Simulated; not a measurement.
# SrN2C, a composed functional: a self-consistent calculation at fixed positions

Program: an electronic-structure code (development build), plane waves with its own PAW datasets. The cell is strained, with displaced atoms. It was generated, and needn't be a real material.

## Input

Lengths are in Å, energies in eV and positions fractional. Keys for the starting density, mixing and convergence are left out.

```yaml
crystal:
  lattice:
    - [2.017017, 3.441021, 0.031091]
    - [-2.002281, 3.432514, 0.009245]
    - [-1.979651, 1.170693, 5.034542]
  atoms:
    - { symbol: Sr, position: [0.503784, 0.975549, 0.50814] }
    - { symbol: "N", position: [0.083474, 0.844992, 0.235781] }
    - { symbol: "N", position: [0.922756, 0.173407, 0.755484] }
    - { symbol: C, position: [0.98953, 0.9903, 0.008897] }
kpoints:
  mp_grid: { grid: [3, 4, 2], shift: [0, 0, 0] }
magnetization:
  spin_polarized: false
scf:
  occupations: { method: methfessel_paxton, width: 0.0231 }
hamiltonian:
  pseudopotentials: { kind: paw }
  xc:
    exchange: hjs_pbesol
    correlation: pbesol
    exx: { coeff: 0.3, omega: 0.23 }
basis:
  ecutwfc: 420
```

## Result

The hybrid ran on the mesh above. Its free energy and density were then corrected to a 5×6×4 mesh, by adding the change that a PBEsol run showed between the two meshes.

- Free energy: -4524.6781 eV per cell, -1131.1695 eV per atom (its zero depends on the PAW datasets)
- Valence electrons: 24
- k-points at the start of the run: 14
- Spin: not polarised

Electrons near each atom are the smooth valence density's integral over a sphere (radii in Å: Sr 1.40, N 1.02, C 1.06). The spheres may overlap, only waves up to 11 Å⁻¹ are summed, and the values aren't ionic charges.

| Atom | Electrons |
|---|---|
| Sr 1 | 8.03 |
| N 2 | 5.52 |
| N 3 | 5.26 |
| C 4 | 5.37 |

Long-wave Fourier components of the smooth valence density, as the integral over the cell of the density times exp(-iG·r), in electrons:

| h k l | d, Å | Re | Im |
|---|---|---|---|
| 0 0 1 | 5.038 | -3.58 | 0.29 |
| 1 0 0 | 3.399 | 3.86 | 0.14 |
| 0 1 1 | 3.373 | 3.97 | -0.75 |
| 1 1 0 | 3.343 | 3.75 | -0.88 |
| 0 1 0 | 3.152 | 10.8 | 0.66 |
| 1 1 1 | 3.142 | 11.2 | 0.32 |
| 1 0 -1 | 3.140 | 11.0 | 0.21 |
| 1 0 1 | 2.578 | 2.93 | -0.34 |
| 0 1 2 | 2.549 | 3.03 | 0.08 |
| 1 1 -1 | 2.528 | 2.65 | 1.27 |
| 0 0 2 | 2.519 | -0.60 | -0.93 |
| 1 1 2 | 2.283 | -5.86 | -0.06 |
| 0 1 -1 | 2.281 | -5.95 | -0.03 |
| 1 0 -2 | 2.264 | -5.86 | 0.38 |

This state isn't known to be the ground state.
